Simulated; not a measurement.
# Cl4Co2, r2SCAN: a self-consistent calculation at fixed positions

Program: an electronic-structure code (development build), plane waves with its own PAW datasets. The cell is a crystal's, with a point defect. It was generated, and needn't be a real material.

## Input

Lengths are in Å, energies in eV and positions fractional. Keys for the starting density, mixing and convergence are left out.

```yaml
crystal:
  lattice:
    - [1.997679, -5.065613, -3.217958]
    - [0.097724, 1.837703, -3.053781]
    - [5.205074, 3.575659, -0.0412]
  atoms:
    - { symbol: Cl, position: [0.012812, 0.029067, 0.019348] }
    - { symbol: Co, position: [0.508042, 0.440997, 0.007992] }
    - { symbol: Cl, position: [0.12194, 0.621697, 0.720631] }
    - { symbol: Cl, position: [0.639832, 0.059556, 0.754108] }
    - { symbol: Co, position: [0.367931, 0.890238, 0.252296] }
    - { symbol: Cl, position: [0.862804, 0.419644, 0.239766] }
kpoints:
  mp_grid: { grid: [3, 5, 3], shift: [0.5, 0.0, 0.0] }
magnetization:
  spin_polarized: false
scf:
  occupations: { method: gaussian, width: 0.1537 }
  lower_state_search: "off"
hamiltonian:
  pseudopotentials: { kind: paw }
  xc: r2scan
total_charge: -2
basis:
  ecutwfc: 500
```

## Result

- Free energy: -14582.3064 eV per cell, -2430.3844 eV per atom (its zero depends on the PAW datasets)
- Energy extrapolated to zero smearing: -14582.2746 eV per cell
- Valence electrons: 64
- k-points at the start of the run: 23
- Spin: not polarised

Electrons near each atom are the smooth valence density's integral over a sphere (radii in Å: Cl 1.28, Co 1.39). The spheres may overlap, only waves up to 11 Å⁻¹ are summed, and the values aren't ionic charges.

| Atom | Electrons |
|---|---|
| Cl 1 | 6.41 |
| Co 2 | 16.31 |
| Cl 3 | 6.28 |
| Cl 4 | 6.31 |
| Co 5 | 16.23 |
| Cl 6 | 6.35 |

Long-wave Fourier components of the smooth valence density, as its integral over the cell times exp(-iG·r), in electrons:

| h k l | d, Å | Re | Im |
|---|---|---|---|
| 1 0 0 | 6.179 | -15.8 | -6.29 |
| 0 0 1 | 5.848 | 20.6 | -11.2 |
| 1 0 -1 | 4.781 | -2.78 | -5.67 |
| 1 0 1 | 3.860 | -16.9 | 8.27 |
| 0 1 1 | 3.451 | -3.29 | -11.9 |
| 0 1 0 | 3.361 | -0.76 | 2.18 |
| 2 0 0 | 3.090 | 14.1 | 7.28 |
| 1 1 0 | 3.084 | 13.0 | -6.08 |
| 1 -1 -1 | 3.043 | 20.6 | -13.0 |
| 2 0 -1 | 3.007 | -7.00 | -1.23 |
| 1 1 1 | 2.985 | -7.47 | 1.43 |
| 0 0 2 | 2.924 | -6.82 | -3.64 |
| 1 0 -2 | 2.889 | -2.26 | 7.34 |
| 1 -1 0 | 2.837 | -6.88 | -6.16 |

This state isn't known to be the ground state.
